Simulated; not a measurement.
# Cs4P5Sb, a composed functional: a self-consistent calculation at fixed positions

Program: an electronic-structure code (development build), plane waves with its own PAW datasets. The cell is a crystal's, with a point defect. It was generated, and needn't be a real material.

## Input

Lengths are in Å, energies in eV and positions fractional. Keys for the starting density, mixing and convergence are left out.

```yaml
crystal:
  lattice:
    - [-4.839407, -0.063072, 4.468876]
    - [5.075477, 0.033124, 4.718302]
    - [0.19038, 7.698473, 4.569792]
  atoms:
    - { symbol: Cs, position: [0.744275, 0.243815, 0.503797] }
    - { symbol: Cs, position: [0.241672, 0.752015, 0.503509] }
    - { symbol: P, position: [0.124199, 0.122169, 0.140001] }
    - { symbol: P, position: [0.261684, 0.266249, 0.853233] }
    - { symbol: P, position: [0.879977, 0.870121, 0.866546] }
    - { symbol: Sb, position: [0.740235, 0.731706, 0.138124] }
    - { symbol: P, position: [0.853755, 0.854173, 0.292871] }
    - { symbol: P, position: [0.154706, 0.14445, 0.708007] }
    - { symbol: Cs, position: [0.706362, 0.287946, 0.005245] }
    - { symbol: Cs, position: [0.278256, 0.716465, 0.005899] }
kpoints:
  mp_grid: { grid: [3, 3, 3], shift: [0.0, 0.0, 0.0] }
magnetization:
  spin_polarized: false
scf:
  occupations: { method: fermi_dirac }
  lower_state_search: "off"
hamiltonian:
  pseudopotentials: { kind: paw }
  xc: { exchange: { rpw86: 0.24, pbe: 0.76 }, correlation: pbe }
basis:
  ecutwfc: 420
```

## Result

- Free energy: -33028.2315 eV per cell, -3302.8231 eV per atom (its zero depends on the PAW datasets)
- Energy extrapolated to zero smearing: -33028.2288 eV per cell
- Valence electrons: 76
- k-points at the start of the run: 14
- Spin: not polarised

Electrons near each atom are the smooth valence density's integral over a sphere (radii in Å: Cs 1.40, P 1.39, Sb 1.40). The spheres may overlap, only waves up to 11 Å⁻¹ are summed, and the values aren't ionic charges.

| Atom | Electrons |
|---|---|
| Cs 1 | 6.69 |
| Cs 2 | 6.69 |
| P 3 | 4.70 |
| P 4 | 4.80 |
| P 5 | 5.03 |
| Sb 6 | 13.80 |
| P 7 | 4.96 |
| P 8 | 4.82 |
| Cs 9 | 6.71 |
| Cs 10 | 6.73 |

Long-wave Fourier components of the smooth valence density, as its integral over the cell times exp(-iG·r), in electrons:

| h k l | d, Å | Re | Im |
|---|---|---|---|
| 0 0 1 | 7.712 | 15.0 | -7.24 |
| 0 1 1 | 6.325 | 12.8 | 6.94 |
| 0 1 0 | 6.287 | 6.06 | 9.17 |
| 1 0 0 | 6.082 | 6.44 | 8.60 |
| 1 0 1 | 6.004 | 13.7 | 6.12 |
| 1 -1 0 | 4.952 | 7.67 | -2.02 |
| 1 1 1 | 4.589 | -10.0 | 4.69 |
| 1 -1 -1 | 4.204 | 12.4 | 5.42 |
| 0 1 2 | 4.141 | 1.61 | 0.23 |
| 1 -1 1 | 4.131 | 11.8 | -6.75 |
| 0 1 -1 | 4.109 | -13.8 | 4.75 |
| 1 0 -1 | 4.084 | -13.2 | 4.98 |
| 1 0 2 | 4.014 | 1.64 | -0.07 |
| 1 1 0 | 3.956 | 3.17 | -0.48 |

This state isn't known to be the ground state.
